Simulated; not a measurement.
# O8As2Dy2, a composed functional: a self-consistent calculation at fixed positions

Program: an electronic-structure code (development build), plane waves with its own PAW datasets. The cell is strained, with displaced atoms. It was generated, and needn't be a real material.

## Input

Lengths are in Å, energies in eV and positions fractional. Keys for the starting density, mixing and convergence are left out.

```yaml
crystal:
  lattice:
    - [-3.487055, 3.827422, 3.261086]
    - [3.620522, -3.545212, 3.094435]
    - [3.441228, 3.499385, -2.944899]
  atoms:
    - { symbol: O, position: [0.510643, 0.323305, 0.191015] }
    - { symbol: O, position: [0.075599, 0.399471, 0.316207] }
    - { symbol: O, position: [0.143244, 0.336926, 0.811887] }
    - { symbol: O, position: [0.070229, 0.757544, 0.674358] }
    - { symbol: O, position: [0.23518, 0.924556, 0.31261] }
    - { symbol: O, position: [0.662258, 0.492755, 0.830556] }
    - { symbol: O, position: [0.610162, 0.925284, 0.684005] }
    - { symbol: O, position: [0.680005, 0.862196, 0.185636] }
    - { symbol: As, position: [0.502596, 0.499714, 0.99288] }
    - { symbol: As, position: [0.254469, 0.752424, 0.499441] }
    - { symbol: Dy, position: [0.999688, 0.99288, 0.994467] }
    - { symbol: Dy, position: [0.751293, 0.24776, 0.493028] }
kpoints:
  mp_grid: { grid: [4, 4, 4], shift: [0.5, 0.5, 0.0] }
magnetization:
  spin_polarized: false
scf:
  occupations: { method: fermi_dirac }
  lower_state_search: "off"
hamiltonian:
  pseudopotentials: { kind: paw }
  xc: { exchange: rpbe, correlation: vwn5 }
basis:
  ecutwfc: 420
```

## Result

- Free energy: -35801.0526 eV per cell, -2983.4211 eV per atom (its zero depends on the PAW datasets)
- Energy extrapolated to zero smearing: -35800.6990 eV per cell
- Valence electrons: 118
- k-points at the start of the run: 32
- Spin: not polarised

Electrons near each atom are the smooth valence density's integral over a sphere (radii in Å: O 0.95, As 1.40, Dy 1.40). The spheres may overlap, only waves up to 11 Å⁻¹ are summed, and the values aren't ionic charges.

| Atom | Electrons |
|---|---|
| O 1 | 5.79 |
| O 2 | 5.82 |
| O 3 | 5.71 |
| O 4 | 5.87 |
| O 5 | 5.84 |
| O 6 | 6.10 |
| O 7 | 5.72 |
| O 8 | 5.79 |
| As 9 | 16.83 |
| As 10 | 16.41 |
| Dy 11 | 17.78 |
| Dy 12 | 17.78 |

Long-wave Fourier components of the smooth valence density, as its integral over the cell times exp(-iG·r), in electrons:

| h k l | d, Å | Re | Im |
|---|---|---|---|
| 1 -1 0 | 5.115 | 0.14 | -0.33 |
| 0 0 1 | 5.036 | -0.17 | -0.16 |
| 1 0 0 | 5.008 | 2.55 | 3.02 |
| 0 1 0 | 4.817 | 2.64 | -1.62 |
| 1 0 -1 | 4.615 | 1.29 | -1.61 |
| 0 1 -1 | 4.590 | 2.62 | 3.42 |
| 1 -1 1 | 3.652 | 55.7 | 0.68 |
| 1 -1 -1 | 3.528 | 56.5 | -3.07 |
| 1 1 -1 | 3.167 | 0.45 | 0.16 |
| 1 0 1 | 2.993 | -4.30 | 4.81 |
| 2 -1 0 | 2.974 | -5.52 | 5.04 |
| 0 1 1 | 2.917 | -5.73 | -4.38 |
| 1 -2 0 | 2.854 | -4.90 | 2.76 |
| 2 -1 -1 | 2.853 | -3.73 | -3.74 |

This state isn't known to be the ground state.
